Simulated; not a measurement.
# TiPb, r2SCAN: a self-consistent calculation at fixed positions

Program: an electronic-structure code (development build), plane waves with its own PAW datasets. The cell is a known structure type with other elements put in, at an estimated volume. It was generated, and needn't be a real material.

## Input

Lengths are in Å, energies in eV and positions fractional. Keys for the starting density, mixing and convergence are left out.

```yaml
crystal:
  lattice:
    - [4.164497, 0.0, 0.0]
    - [0.0, 4.164497, 0.0]
    - [0.0, 0.0, 5.17149]
  atoms:
    - { symbol: Ti, position: [0.5, 0.5, 0.5] }
    - { symbol: Pb, position: [0.0, 0.0, 0.0] }
kpoints:
  mp_grid: { grid: [4, 4, 4], shift: [0.0, 0.0, 0.5] }
magnetization:
  spin_polarized: false
scf:
  occupations: { method: fermi_dirac }
  lower_state_search: "off"
hamiltonian:
  pseudopotentials: { kind: paw }
  xc: r2scan
basis:
  ecutwfc: 500
```

## Result

- Free energy: -14421.4750 eV per cell, -7210.7375 eV per atom (its zero depends on the PAW datasets)
- Energy extrapolated to zero smearing: -14421.3852 eV per cell
- Valence electrons: 26
- k-points at the start of the run: 12
- Spin: not polarised

Electrons near each atom are the smooth valence density's integral over a sphere (radii in Å: Ti 1.40, Pb 1.40). The spheres may overlap, only waves up to 11 Å⁻¹ are summed, and the values aren't ionic charges.

| Atom | Electrons |
|---|---|
| Ti 1 | 10.19 |
| Pb 2 | 11.83 |

Long-wave Fourier components of the smooth valence density, as its integral over the cell times exp(-iG·r), in electrons:

| h k l | d, Å | Re | Im |
|---|---|---|---|
| 0 0 1 | 5.171 | 1.32 | 0.00 |
| 0 1 0 | 4.165 | 1.04 | 0.00 |
| 1 0 0 | 4.165 | 1.04 | 0.00 |
| 0 1 1 | 3.244 | 15.6 | 0.00 |
| 0 1 -1 | 3.244 | 15.6 | 0.00 |
| 1 0 1 | 3.244 | 15.6 | 0.00 |
| 1 0 -1 | 3.244 | 15.6 | 0.00 |
| 1 1 0 | 2.945 | 14.3 | 0.00 |
| 1 -1 0 | 2.945 | 14.3 | 0.00 |
| 0 0 2 | 2.586 | 12.7 | 0.00 |
| 1 1 1 | 2.559 | -0.12 | 0.00 |
| 1 1 -1 | 2.559 | -0.12 | 0.00 |
| 1 -1 1 | 2.559 | -0.12 | 0.00 |
| 1 -1 -1 | 2.559 | -0.12 | 0.00 |

This state isn't known to be the ground state.
